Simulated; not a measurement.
# Nd2Mn4Si4, PBE: a self-consistent calculation at fixed positions

Program: an electronic-structure code (development build), plane waves with its own PAW datasets. The cell is strained, with displaced atoms. It was generated, and needn't be a real material.

## Input

Lengths are in Å, energies in eV and positions fractional. Keys for the starting density, mixing and convergence are left out.

```yaml
crystal:
  lattice:
    - [-0.058983, 7.738654, -0.00262]
    - [3.964986, -0.029492, -0.013028]
    - [1.984872, 1.92164, -5.175181]
  atoms:
    - { symbol: Nd, position: [0.007568, 0.032814, 0.971135] }
    - { symbol: Nd, position: [0.438489, 0.954165, 0.051739] }
    - { symbol: Mn, position: [0.392674, 0.25242, 0.449632] }
    - { symbol: Mn, position: [0.898499, 0.258461, 0.52389] }
    - { symbol: Mn, position: [0.091655, 0.700872, 0.541034] }
    - { symbol: Mn, position: [0.63255, 0.783772, 0.489184] }
    - { symbol: Si, position: [0.198831, 0.348748, 0.268511] }
    - { symbol: Si, position: [0.682652, 0.389437, 0.229106] }
    - { symbol: Si, position: [0.30723, 0.63368, 0.786437] }
    - { symbol: Si, position: [0.772725, 0.674046, 0.777082] }
kpoints:
  mp_grid: { grid: [3, 5, 4], shift: [0.5, 0.5, 0.5] }
magnetization:
  spin_polarized: false
scf:
  occupations: { method: fermi_dirac }
  lower_state_search: "off"
hamiltonian:
  pseudopotentials: { kind: paw }
  xc: pbe
basis:
  ecutwfc: 420
```

## Result

- Free energy: -32799.9213 eV per cell, -3279.9921 eV per atom (its zero depends on the PAW datasets)
- Energy extrapolated to zero smearing: -32799.3307 eV per cell
- Valence electrons: 104
- k-points at the start of the run: 30
- Spin: not polarised

Electrons near each atom are the smooth valence density's integral over a sphere (radii in Å: Nd 1.40, Mn 1.40, Si 1.40). The spheres may overlap, only waves up to 11 Å⁻¹ are summed, and the values aren't ionic charges.

| Atom | Electrons |
|---|---|
| Nd 1 | 11.63 |
| Nd 2 | 11.78 |
| Mn 3 | 15.09 |
| Mn 4 | 14.88 |
| Mn 5 | 14.89 |
| Mn 6 | 14.79 |
| Si 7 | 4.21 |
| Si 8 | 3.87 |
| Si 9 | 3.63 |
| Si 10 | 3.89 |

Long-wave Fourier components of the smooth valence density, as its integral over the cell times exp(-iG·r), in electrons:

| h k l | d, Å | Re | Im |
|---|---|---|---|
| 1 0 0 | 7.245 | 2.48 | -2.76 |
| 0 0 1 | 5.168 | -29.9 | -1.23 |
| 1 0 1 | 5.148 | -4.52 | 6.47 |
| 0 1 1 | 3.710 | 8.41 | -0.06 |
| 0 1 0 | 3.693 | 9.74 | 0.15 |
| 1 0 -1 | 3.645 | 0.61 | -16.4 |
| 2 0 1 | 3.624 | 5.55 | 5.21 |
| 2 0 0 | 3.623 | 18.0 | 4.51 |
| 1 -1 0 | 3.496 | -1.15 | 2.77 |
| 1 1 1 | 3.461 | 9.04 | -2.83 |
| 1 -1 -1 | 3.163 | 4.68 | 0.07 |
| 1 1 0 | 3.118 | -5.88 | -1.59 |
| 2 -1 0 | 2.790 | -24.9 | 6.27 |
| 1 0 2 | 2.760 | 4.47 | -5.32 |

This state isn't known to be the ground state.
